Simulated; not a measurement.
# S2Tl4, r2SCANh: a self-consistent calculation at fixed positions

Program: an electronic-structure code (development build), plane waves with its own PAW datasets. The cell is strained, with displaced atoms. It was generated, and needn't be a real material.

## Input

Lengths are in Å, energies in eV and positions fractional. Keys for the starting density, mixing and convergence are left out.

```yaml
crystal:
  lattice:
    - [6.105653, 0.009494, 0.125546]
    - [-3.044605, 5.5914, -0.168872]
    - [0.164004, -0.160041, 7.996992]
  atoms:
    - { symbol: S, position: [0.299119, 0.597227, 0.262345] }
    - { symbol: S, position: [0.653386, 0.297457, 0.720765] }
    - { symbol: Tl, position: [0.035212, 0.016543, 0.991547] }
    - { symbol: Tl, position: [0.060932, 0.047967, 0.493726] }
    - { symbol: Tl, position: [0.657198, 0.301556, 0.228576] }
    - { symbol: Tl, position: [0.369121, 0.696399, 0.75609] }
kpoints:
  mp_grid: { grid: [2, 2, 2], shift: [0, 0, 0] }
magnetization:
  spin_polarized: false
scf:
  occupations: { method: fermi_dirac, width: 0.0479 }
hamiltonian:
  pseudopotentials: { kind: paw }
  xc: r2scanh
basis:
  ecutwfc: 500
```

## Result

The hybrid ran on the mesh above. Its free energy and density were then corrected to a 4×3×3 mesh, by adding the change that an r2SCAN run showed between the two meshes.

- Free energy: -47640.2122 eV per cell, -7940.0354 eV per atom (its zero depends on the PAW datasets)
- Valence electrons: 64
- k-points at the start of the run: 8
- Spin: not polarised

Electrons near each atom are the smooth valence density's integral over a sphere (radii in Å: S 1.32, Tl 1.40). The spheres may overlap, only waves up to 11 Å⁻¹ are summed, and the values aren't ionic charges.

| Atom | Electrons |
|---|---|
| S 1 | 5.00 |
| S 2 | 5.00 |
| Tl 3 | 11.07 |
| Tl 4 | 11.07 |
| Tl 5 | 11.08 |
| Tl 6 | 11.08 |

Long-wave Fourier components of the smooth valence density, as its integral over the cell times exp(-iG·r), in electrons:

| h k l | d, Å | Re | Im |
|---|---|---|---|
| 0 0 1 | 7.987 | 0.51 | 0.17 |
| 0 1 0 | 5.593 | 7.87 | -6.17 |
| 1 0 0 | 5.366 | 2.48 | -5.69 |
| 1 -1 0 | 5.347 | 4.68 | -0.20 |
| 0 1 -1 | 4.668 | 11.7 | -0.83 |
| 1 -1 1 | 4.560 | -8.54 | -0.58 |
| 0 1 1 | 4.500 | -10.9 | 3.83 |
| 1 0 1 | 4.491 | 6.99 | -0.36 |
| 1 0 -1 | 4.419 | -6.95 | 4.12 |
| 1 -1 -1 | 4.335 | 7.59 | -0.82 |
| 0 0 2 | 3.994 | -7.24 | -0.83 |
| 0 1 -2 | 3.312 | 26.4 | -3.93 |
| 1 -1 2 | 3.287 | 22.4 | -0.18 |
| 1 0 2 | 3.231 | 29.3 | -1.89 |

This state isn't known to be the ground state.
